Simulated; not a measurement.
# Sc2Ga2, r2SCAN: a self-consistent calculation at fixed positions

Program: an electronic-structure code (development build), plane waves with its own PAW datasets. The cell matches entry 2310243 of the Crystallography Open Database, at 0.978 times its volume per atom.

## Input

Lengths are in Å, energies in eV and positions fractional. Keys for the starting density, mixing and convergence are left out.

```yaml
crystal:
  lattice:
    - [3.991837, 0.0, 0.0]
    - [1.995919, -5.064234, 0.0]
    - [0.0, 0.0, -3.865789]
  atoms:
    - { symbol: Sc, position: [0.138, 0.724, 0.75] }
    - { symbol: Sc, position: [0.862, 0.276, 0.25] }
    - { symbol: Ga, position: [0.417, 0.166, 0.75] }
    - { symbol: Ga, position: [0.583, 0.834, 0.25] }
kpoints:
  mp_grid: { grid: [5, 4, 5], shift: [0.5, 0.5, 0.0] }
magnetization:
  spin_polarized: false
scf:
  occupations: { method: fermi_dirac }
  lower_state_search: "off"
hamiltonian:
  pseudopotentials: { kind: paw }
  xc: r2scan
basis:
  ecutwfc: 500
```

## Result

- Free energy: -11864.5217 eV per cell, -2966.1304 eV per atom (its zero depends on the PAW datasets)
- Energy extrapolated to zero smearing: -11864.4759 eV per cell
- Valence electrons: 48
- k-points at the start of the run: 30
- Spin: not polarised

Electrons near each atom are the smooth valence density's integral over a sphere (radii in Å: Sc 1.40, Ga 1.40). The spheres may overlap, only waves up to 11 Å⁻¹ are summed, and the values aren't ionic charges.

| Atom | Electrons |
|---|---|
| Sc 1 | 9.43 |
| Sc 2 | 9.43 |
| Ga 3 | 12.37 |
| Ga 4 | 12.37 |

Long-wave Fourier components of the smooth valence density, as its integral over the cell times exp(-iG·r), in electrons:

| h k l | d, Å | Re | Im |
|---|---|---|---|
| 0 1 0 | 5.064 | 8.54 | 0.00 |
| 1 0 0 | 3.714 | -8.00 | 0.00 |
| 1 1 0 | 3.714 | -8.00 | 0.00 |
| 0 1 1 | 3.073 | 3.47 | 0.00 |
| 0 1 -1 | 3.073 | -3.47 | 0.00 |
| 1 0 1 | 2.678 | 17.1 | 0.00 |
| 1 0 -1 | 2.678 | -17.1 | 0.00 |
| 1 1 1 | 2.678 | -17.1 | 0.00 |
| 1 1 -1 | 2.678 | 17.1 | 0.00 |
| 1 2 0 | 2.578 | -9.38 | 0.00 |
| 1 -1 0 | 2.578 | -9.38 | 0.00 |
| 0 2 0 | 2.532 | -18.3 | 0.00 |
| 1 2 1 | 2.145 | -19.1 | 0.00 |
| 1 2 -1 | 2.145 | 19.1 | 0.00 |

This state isn't known to be the ground state.
